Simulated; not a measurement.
# Ga2SiMn3Ho3, PBE: a self-consistent calculation at fixed positions

Program: an electronic-structure code (development build), plane waves with its own PAW datasets. The cell is disordered. It was generated, and needn't be a real material.

## Input

Lengths are in Å, energies in eV and positions fractional. Keys for the starting density, mixing and convergence are left out.

```yaml
crystal:
  lattice:
    - [5.154709, -0.191097, -0.38807]
    - [0.845725, 5.793258, 0.170023]
    - [1.489732, -0.645357, 6.173568]
  atoms:
    - { symbol: Ga, position: [0.960898, 0.831002, 0.367242] }
    - { symbol: Ga, position: [0.513558, 0.724246, 0.374556] }
    - { symbol: Si, position: [0.131931, 0.518803, 0.701836] }
    - { symbol: Mn, position: [0.858512, 0.407844, 0.089378] }
    - { symbol: Mn, position: [0.954461, 0.151423, 0.644751] }
    - { symbol: Mn, position: [0.023201, 0.899259, 0.976455] }
    - { symbol: Ho, position: [0.610318, 0.70179, 0.795263] }
    - { symbol: Ho, position: [0.408488, 0.228049, 0.940928] }
    - { symbol: Ho, position: [0.496911, 0.22201, 0.427583] }
kpoints:
  mp_grid: { grid: [4, 3, 3], shift: [0.0, 0.5, 0.0] }
magnetization:
  spin_polarized: false
scf:
  occupations: { method: fermi_dirac }
  lower_state_search: "off"
hamiltonian:
  pseudopotentials: { kind: paw }
  xc: pbe
basis:
  ecutwfc: 420
```

## Result

- Free energy: -53845.1103 eV per cell, -5982.7900 eV per atom (its zero depends on the PAW datasets)
- Energy extrapolated to zero smearing: -53844.0299 eV per cell
- Valence electrons: 138
- k-points at the start of the run: 19
- Spin: not polarised

Electrons near each atom are the smooth valence density's integral over a sphere (radii in Å: Ga 1.40, Si 1.40, Mn 1.40, Ho 1.40). The spheres may overlap, only waves up to 11 Å⁻¹ are summed, and the values aren't ionic charges.

| Atom | Electrons |
|---|---|
| Ga 1 | 12.06 |
| Ga 2 | 12.02 |
| Si 3 | 3.38 |
| Mn 4 | 14.17 |
| Mn 5 | 14.34 |
| Mn 6 | 14.22 |
| Ho 7 | 19.08 |
| Ho 8 | 19.09 |
| Ho 9 | 19.06 |

Long-wave Fourier components of the smooth valence density, as its integral over the cell times exp(-iG·r), in electrons:

| h k l | d, Å | Re | Im |
|---|---|---|---|
| 0 0 1 | 6.287 | 5.42 | 7.87 |
| 0 1 0 | 5.815 | 8.55 | -7.11 |
| 1 0 0 | 5.070 | -10.6 | 15.1 |
| 0 1 -1 | 4.395 | -7.94 | -5.02 |
| 1 0 1 | 4.319 | 9.72 | -4.43 |
| 0 1 1 | 4.154 | -5.61 | 0.56 |
| 1 1 0 | 4.056 | 1.68 | 0.52 |
| 1 0 -1 | 3.657 | 9.78 | -0.97 |
| 1 -1 0 | 3.624 | 25.9 | -17.7 |
| 1 1 1 | 3.567 | 6.69 | -8.44 |
| 1 -1 1 | 3.376 | -15.5 | 0.70 |
| 1 1 -1 | 3.269 | -19.1 | -4.28 |
| 0 0 2 | 3.144 | 17.3 | 29.0 |
| 1 -1 -1 | 2.947 | 17.7 | -31.0 |

This state isn't known to be the ground state.
